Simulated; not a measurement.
# Na6O5Pb, a composed functional: a self-consistent calculation at fixed positions

Program: an electronic-structure code (development build), plane waves with its own PAW datasets. The cell is disordered. It was generated, and needn't be a real material.

## Input

Lengths are in Å, energies in eV and positions fractional. Keys for the starting density, mixing and convergence are left out.

```yaml
crystal:
  lattice:
    - [5.204377, -0.563768, -0.090033]
    - [0.204361, 5.98038, 0.308611]
    - [-0.195858, -0.141426, 5.816494]
  atoms:
    - { symbol: Na, position: [0.126937, 0.896619, 0.960712] }
    - { symbol: Na, position: [0.685591, 0.114386, 0.770903] }
    - { symbol: Na, position: [0.849026, 0.904323, 0.374861] }
    - { symbol: Na, position: [0.448036, 0.533638, 0.687385] }
    - { symbol: O, position: [0.327931, 0.920878, 0.622256] }
    - { symbol: O, position: [0.718511, 0.361128, 0.056046] }
    - { symbol: O, position: [0.534203, 0.972224, 0.10679] }
    - { symbol: O, position: [0.027568, 0.579083, 0.757235] }
    - { symbol: O, position: [0.258814, 0.804704, 0.36892] }
    - { symbol: Na, position: [0.87488, 0.424832, 0.419511] }
    - { symbol: Na, position: [0.326406, 0.192973, 0.33845] }
    - { symbol: Pb, position: [0.479691, 0.613035, 0.157096] }
kpoints:
  mp_grid: { grid: [4, 3, 3], shift: [0.5, 0.5, 0.5] }
magnetization:
  spin_polarized: false
scf:
  occupations: { method: fermi_dirac }
  lower_state_search: "off"
hamiltonian:
  pseudopotentials: { kind: paw }
  xc: { exchange: { rpbe: 0.45, pbe: 0.55 }, correlation: pbe }
basis:
  ecutwfc: 420
```

## Result

- Free energy: -23671.6069 eV per cell, -1972.6339 eV per atom (its zero depends on the PAW datasets)
- Energy extrapolated to zero smearing: -23671.5460 eV per cell
- Valence electrons: 98
- k-points at the start of the run: 18
- Spin: not polarised

Electrons near each atom are the smooth valence density's integral over a sphere (radii in Å: Na 1.40, O 0.95, Pb 1.40). The spheres may overlap, only waves up to 11 Å⁻¹ are summed, and the values aren't ionic charges.

| Atom | Electrons |
|---|---|
| Na 1 | 8.50 |
| Na 2 | 8.47 |
| Na 3 | 8.45 |
| Na 4 | 8.41 |
| O 5 | 5.49 |
| O 6 | 5.52 |
| O 7 | 5.59 |
| O 8 | 5.43 |
| O 9 | 5.58 |
| Na 10 | 8.50 |
| Na 11 | 8.52 |
| Pb 12 | 12.30 |

Long-wave Fourier components of the smooth valence density, as the integral over the cell of the density times exp(-iG·r), in electrons:

| h k l | d, Å | Re | Im |
|---|---|---|---|
| 0 1 0 | 5.974 | 1.74 | 9.59 |
| 0 0 1 | 5.813 | -2.47 | -8.54 |
| 1 0 0 | 5.215 | -13.4 | -2.07 |
| 0 1 1 | 4.214 | 2.97 | 0.36 |
| 0 1 -1 | 4.120 | 0.08 | 3.86 |
| 1 -1 0 | 4.080 | -10.9 | -6.75 |
| 1 0 -1 | 3.974 | -6.27 | -1.34 |
| 1 0 1 | 3.796 | -6.48 | 7.40 |
| 1 1 0 | 3.793 | 14.8 | -3.07 |
| 1 -1 -1 | 3.424 | -0.30 | 10.3 |
| 1 -1 1 | 3.261 | -2.37 | -11.2 |
| 1 1 -1 | 3.205 | 20.1 | -5.41 |
| 1 1 1 | 3.149 | 0.64 | 5.99 |
| 0 2 0 | 2.987 | 16.3 | 5.77 |

This state isn't known to be the ground state.
